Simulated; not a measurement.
# SBi2O2K2TiF6, PBEsol +U: a self-consistent calculation at fixed positions

Program: an electronic-structure code (development build), plane waves with its own PAW datasets. The cell is a stack of two films. It was generated, and needn't be a real material.

## Input

Lengths are in Å, energies in eV and positions fractional. Keys for the starting density, mixing and convergence are left out.

```yaml
crystal:
  lattice:
    - [6.075359, 0.047965, 0.049155]
    - [0.515844, -4.213652, 0.017612]
    - [0.073599, -0.029204, 9.099856]
  atoms:
    - { symbol: S, position: [0.36308, 0.787811, 0.307483] }
    - { symbol: Bi, position: [0.523591, 0.191131, 0.074808] }
    - { symbol: Bi, position: [0.995076, 0.480726, 0.169737] }
    - { symbol: O, position: [0.290825, 0.833806, 0.119064] }
    - { symbol: O, position: [0.375734, 0.257025, 0.304944] }
    - { symbol: K, position: [0.76922, 0.962956, 0.490756] }
    - { symbol: K, position: [0.275201, 0.600553, 0.690753] }
    - { symbol: Ti, position: [0.776287, 0.276444, 0.868711] }
    - { symbol: F, position: [0.015117, 0.509699, 0.943112] }
    - { symbol: F, position: [0.575559, 0.510492, 0.952985] }
    - { symbol: F, position: [0.760274, 0.505835, 0.694121] }
    - { symbol: F, position: [0.025221, 0.059667, 0.782411] }
    - { symbol: F, position: [0.560612, 0.050269, 0.766176] }
    - { symbol: F, position: [0.277356, 0.108295, 0.485695] }
kpoints:
  mp_grid: { grid: [3, 4, 2], shift: [0.5, 0.0, 0.5] }
magnetization:
  spin_polarized: false
scf:
  occupations: { method: cold, width: 0.0297 }
  lower_state_search: "off"
hamiltonian:
  pseudopotentials: { kind: paw }
  xc: pbesol
  hubbard:
    projectors: all-electron-ortho-atomic
    sites:
      - { species: Ti, l: d, u_eff: 6.66 }
      - { species: O, l: p, u_eff: 3.2 }
basis:
  ecutwfc: 420
```

## Result

- Free energy: -36787.3056 eV per cell, -2627.6647 eV per atom (its zero depends on the PAW datasets)
- Energy extrapolated to zero smearing: -36787.3051 eV per cell
- Valence electrons: 120
- k-points at the start of the run: 12
- Spin: not polarised

Electrons near each atom are the smooth valence density's integral over a sphere (radii in Å: S 1.32, Bi 1.40, O 0.95, K 1.40, Ti 1.40, F 0.96). The spheres may overlap, only waves up to 11 Å⁻¹ are summed, and the values aren't ionic charges.

| Atom | Electrons |
|---|---|
| S 1 | 5.45 |
| Bi 2 | 13.44 |
| Bi 3 | 12.77 |
| O 4 | 5.68 |
| O 5 | 5.55 |
| K 6 | 7.81 |
| K 7 | 7.83 |
| Ti 8 | 12.84 |
| F 9 | 6.77 |
| F 10 | 7.08 |
| F 11 | 6.74 |
| F 12 | 6.76 |
| F 13 | 6.72 |
| F 14 | 6.65 |

Eigenvalues of the Hubbard occupation matrices (for one spin):

- O 4 2p: 0.68 0.82 0.93
- O 5 2p: 0.68 0.76 0.93
- Ti 8 3d: 0.10 0.11 0.20 0.24 0.50

Long-wave Fourier components of the smooth valence density, as its integral over the cell times exp(-iG·r), in electrons:

| h k l | d, Å | Re | Im |
|---|---|---|---|
| 0 0 1 | 9.099 | 21.3 | 6.31 |
| 1 0 0 | 6.036 | -6.60 | 3.02 |
| 1 0 1 | 5.066 | -18.3 | 12.5 |
| 1 0 -1 | 4.995 | 17.5 | 5.03 |
| 0 0 2 | 4.549 | -6.06 | -3.65 |
| 0 1 0 | 4.218 | -5.37 | -18.6 |
| 0 1 1 | 3.836 | -14.7 | -9.50 |
| 0 1 -1 | 3.817 | -19.4 | -9.56 |
| 1 0 2 | 3.660 | -14.6 | 5.17 |
| 1 1 0 | 3.658 | -3.34 | 1.49 |
| 1 0 -2 | 3.607 | 2.15 | 3.32 |
| 1 1 1 | 3.411 | 10.7 | 15.6 |
| 1 1 -1 | 3.376 | 0.74 | -17.2 |
| 1 -1 0 | 3.286 | -22.6 | -11.1 |

This state isn't known to be the ground state.
